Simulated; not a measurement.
# Ba3Cr2O8, PBE: a self-consistent calculation at fixed positions

Program: an electronic-structure code (development build), plane waves with its own PAW datasets. The cell is strained, with displaced atoms. It was generated, and needn't be a real material.

## Input

Lengths are in Å, energies in eV and positions fractional. Keys for the starting density, mixing and convergence are left out.

```yaml
crystal:
  lattice:
    - [5.941325, 0.084479, 0.075993]
    - [-2.897502, 4.967269, -0.179695]
    - [-2.852168, 1.424971, 7.060771]
  atoms:
    - { symbol: Ba, position: [0.995002, 0.970305, 0.014581] }
    - { symbol: Ba, position: [0.215216, 0.803797, 0.611783] }
    - { symbol: Ba, position: [0.79973, 0.191615, 0.381989] }
    - { symbol: Cr, position: [0.413156, 0.581414, 0.212319] }
    - { symbol: Cr, position: [0.607713, 0.418644, 0.757926] }
    - { symbol: O, position: [0.315923, 0.66647, 0.966515] }
    - { symbol: O, position: [0.677992, 0.319112, 0.025793] }
    - { symbol: O, position: [0.724778, 0.254599, 0.692862] }
    - { symbol: O, position: [0.708888, 0.794669, 0.675329] }
    - { symbol: O, position: [0.207741, 0.244385, 0.708257] }
    - { symbol: O, position: [0.274673, 0.774622, 0.27629] }
    - { symbol: O, position: [0.802712, 0.725525, 0.307005] }
    - { symbol: O, position: [0.271413, 0.252439, 0.291574] }
kpoints:
  mp_grid: { grid: [4, 4, 3], shift: [0.5, 0.0, 0.0] }
magnetization:
  spin_polarized: false
scf:
  occupations: { method: fermi_dirac }
  lower_state_search: "off"
hamiltonian:
  pseudopotentials: { kind: paw }
  xc: pbe
basis:
  ecutwfc: 420
```

## Result

- Free energy: -29152.9008 eV per cell, -2242.5308 eV per atom (its zero depends on the PAW datasets)
- Energy extrapolated to zero smearing: -29152.7044 eV per cell
- Valence electrons: 106
- k-points at the start of the run: 24
- Spin: not polarised

Electrons near each atom are the smooth valence density's integral over a sphere (radii in Å: Ba 1.40, Cr 1.40, O 0.95). The spheres may overlap, only waves up to 11 Å⁻¹ are summed, and the values aren't ionic charges.

| Atom | Electrons |
|---|---|
| Ba 1 | 7.41 |
| Ba 2 | 7.39 |
| Ba 3 | 7.39 |
| Cr 4 | 14.89 |
| Cr 5 | 14.45 |
| O 6 | 5.59 |
| O 7 | 5.52 |
| O 8 | 5.67 |
| O 9 | 5.58 |
| O 10 | 5.52 |
| O 11 | 5.58 |
| O 12 | 5.57 |
| O 13 | 5.71 |

Long-wave Fourier components of the smooth valence density, as its integral over the cell times exp(-iG·r), in electrons:

| h k l | d, Å | Re | Im |
|---|---|---|---|
| 0 0 1 | 7.136 | 0.40 | -0.89 |
| 1 0 0 | 5.023 | -14.4 | 0.98 |
| 0 1 0 | 4.934 | -13.1 | 0.75 |
| 1 -1 -1 | 4.850 | -12.7 | 2.34 |
| 1 0 -1 | 4.669 | 10.2 | -1.77 |
| 1 -1 0 | 4.654 | 8.75 | -0.96 |
| 0 1 1 | 4.435 | 7.19 | 1.42 |
| 0 1 -1 | 3.763 | -17.9 | 0.63 |
| 1 0 1 | 3.709 | -16.8 | -3.89 |
| 1 -1 -2 | 3.578 | -16.8 | 2.72 |
| 0 0 2 | 3.568 | -27.9 | -6.35 |
| 1 -1 1 | 3.350 | 15.3 | -0.96 |
| 1 0 -2 | 3.308 | 17.9 | -2.65 |
| 0 1 2 | 3.164 | 17.5 | 2.93 |

This state isn't known to be the ground state.
